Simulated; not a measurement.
# Ru4Gd, r2SCAN: a self-consistent calculation at fixed positions

Program: an electronic-structure code (development build), plane waves with its own PAW datasets. The system is an isolated atom, molecule or cluster in a periodic box.

## Input

Lengths are in Å, energies in eV and positions fractional. Keys for the starting density, mixing and convergence are left out.

```yaml
crystal:
  lattice:
    - [13.733445, 0.0, 0.0]
    - [0.0, 13.733445, 0.0]
    - [0.0, 0.0, 13.733445]
  atoms:
    - { symbol: Ru, position: [0.5, 0.356539886, 0.354641798], spin: 2 }
    - { symbol: Ru, position: [0.356539886, 0.5, 0.354641798], spin: 2 }
    - { symbol: Gd, position: [0.5, 0.5, 0.5], spin: 7 }
    - { symbol: Ru, position: [0.5, 0.643460114, 0.354641798], spin: 2 }
    - { symbol: Ru, position: [0.643460114, 0.5, 0.354641798], spin: 2 }
kpoints:
  mp_grid: { grid: [1, 1, 1], shift: [0.0, 0.0, 0.0] }
magnetization:
  spin_polarized: true
scf:
  occupations: { method: fermi_dirac, width: 0.0362 }
hamiltonian:
  pseudopotentials: { kind: paw }
  xc: r2scan
basis:
  ecutwfc: 500
```

## Result

- Free energy: -32892.9323 eV per cell, -6578.5865 eV per atom (its zero depends on the PAW datasets)
- Energy extrapolated to zero smearing: -32892.9321 eV per cell
- Valence electrons: 82
- k-points at the start of the run: 1 (the crystal's symmetry wasn't imposed)
- Spin: collinear
- Total spin moment of the cell: about -4.0 μB

Electrons near each atom are the smooth valence density's integral over a sphere (radii in Å: Ru 1.40, Gd 1.40). The spheres may overlap, only waves up to 11 Å⁻¹ are summed, and the values aren't ionic charges. The spin moments are the program's own, from other spheres that don't overlap.

| Atom | Electrons | Spin moment, μB |
|---|---|---|
| Ru 1 | 14.69 | -2.40 |
| Ru 2 | 14.68 | -2.43 |
| Gd 3 | 15.89 | 7.39 |
| Ru 4 | 14.69 | -2.40 |
| Ru 5 | 14.68 | -2.43 |

Long-wave Fourier components of the smooth valence density, as its integral over the cell times exp(-iG·r), in electrons:

| h k l | d, Å | Re | Im |
|---|---|---|---|
| 0 0 1 | 13.733 | -55.5 | -49.6 |
| 0 1 0 | 13.733 | -67.8 | 0.00 |
| 1 0 0 | 13.733 | -67.8 | 0.00 |
| 0 1 1 | 9.711 | 46.8 | 39.2 |
| 0 1 -1 | 9.711 | 46.8 | -39.2 |
| 1 0 1 | 9.711 | 46.8 | 39.2 |
| 1 0 -1 | 9.711 | 46.8 | -39.2 |
| 1 1 0 | 9.711 | 54.4 | 0.00 |
| 1 -1 0 | 9.711 | 54.4 | 0.00 |
| 1 1 1 | 7.929 | -38.6 | -29.3 |
| 1 1 -1 | 7.929 | -38.6 | 29.3 |
| 1 -1 1 | 7.929 | -38.6 | -29.3 |
| 1 -1 -1 | 7.929 | -38.6 | 29.3 |
| 0 0 2 | 6.867 | 1.52 | 56.1 |

This state isn't known to be the ground state.
